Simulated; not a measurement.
# Nb2MnRb3O9, a composed functional: a self-consistent calculation at fixed positions

Program: an electronic-structure code (development build), plane waves with its own PAW datasets. The cell is a known structure type with other elements put in, then strained and with its atoms displaced. It was generated, and needn't be a real material.

## Input

Lengths are in Å, energies in eV and positions fractional. Keys for the starting density, mixing and convergence are left out.

```yaml
crystal:
  lattice:
    - [2.866278, 5.081465, 0.076234]
    - [-2.96406, 5.137926, 0.060734]
    - [0.019049, 0.097189, 7.108468]
  atoms:
    - { symbol: Nb, position: [0.367964, 0.303767, 0.170015] }
    - { symbol: Nb, position: [0.673512, 0.673071, 0.827703] }
    - { symbol: Mn, position: [0.010188, 0.976975, 0.507664] }
    - { symbol: Rb, position: [0.990729, 0.975508, 0.007406] }
    - { symbol: Rb, position: [0.323073, 0.33462, 0.66198] }
    - { symbol: Rb, position: [0.687258, 0.678064, 0.33588] }
    - { symbol: O, position: [0.490372, 0.50535, 0.005119] }
    - { symbol: O, position: [0.989546, 0.473949, 0.992543] }
    - { symbol: O, position: [0.504234, 0.979124, 0.991996] }
    - { symbol: O, position: [0.177758, 0.16743, 0.32143] }
    - { symbol: O, position: [0.657997, 0.170715, 0.309887] }
    - { symbol: O, position: [0.132959, 0.646465, 0.333164] }
    - { symbol: O, position: [0.329036, 0.845931, 0.685879] }
    - { symbol: O, position: [0.829227, 0.792331, 0.679611] }
    - { symbol: O, position: [0.817622, 0.34991, 0.66013] }
kpoints:
  mp_grid: { grid: [4, 4, 3], shift: [0.0, 0.0, 0.0] }
magnetization:
  spin_polarized: false
scf:
  occupations: { method: tetrahedron }
  lower_state_search: "off"
hamiltonian:
  pseudopotentials: { kind: paw }
  xc: { exchange: r2scan, correlation: pbe }
basis:
  ecutwfc: 500
```

## Result

- Free energy: -27984.9661 eV per cell, -1865.6644 eV per atom (its zero depends on the PAW datasets)
- Valence electrons: 122
- k-points at the start of the run: 26
- Spin: not polarised

Electrons near each atom are the smooth valence density's integral over a sphere (radii in Å: Nb 1.40, Mn 1.40, Rb 1.40, O 0.95). The spheres may overlap, only waves up to 11 Å⁻¹ are summed, and the values aren't ionic charges.

| Atom | Electrons |
|---|---|
| Nb 1 | 11.90 |
| Nb 2 | 12.27 |
| Mn 3 | 13.99 |
| Rb 4 | 7.56 |
| Rb 5 | 7.55 |
| Rb 6 | 7.57 |
| O 7 | 5.70 |
| O 8 | 5.67 |
| O 9 | 5.77 |
| O 10 | 5.63 |
| O 11 | 5.78 |
| O 12 | 5.59 |
| O 13 | 5.62 |
| O 14 | 5.84 |
| O 15 | 5.58 |

Long-wave Fourier components of the smooth valence density, as its integral over the cell times exp(-iG·r), in electrons:

| h k l | d, Å | Re | Im |
|---|---|---|---|
| 0 0 1 | 7.106 | -1.33 | 0.52 |
| 1 1 0 | 5.108 | -2.70 | 1.63 |
| 0 1 0 | 5.106 | 2.92 | 2.68 |
| 1 0 0 | 5.021 | 2.55 | 1.96 |
| 1 1 1 | 4.202 | 2.26 | -1.05 |
| 0 1 1 | 4.163 | -27.1 | -2.63 |
| 1 0 1 | 4.137 | -27.1 | 2.59 |
| 0 1 -1 | 4.130 | 2.75 | 0.25 |
| 1 1 -1 | 4.095 | -27.3 | -0.87 |
| 1 0 -1 | 4.066 | -5.59 | 0.34 |
| 0 0 2 | 3.553 | 0.01 | -1.38 |
| 1 2 0 | 2.965 | 22.0 | -0.37 |
| 1 1 2 | 2.955 | 22.7 | -4.40 |
| 0 1 2 | 2.928 | 0.46 | 0.87 |

This state isn't known to be the ground state.
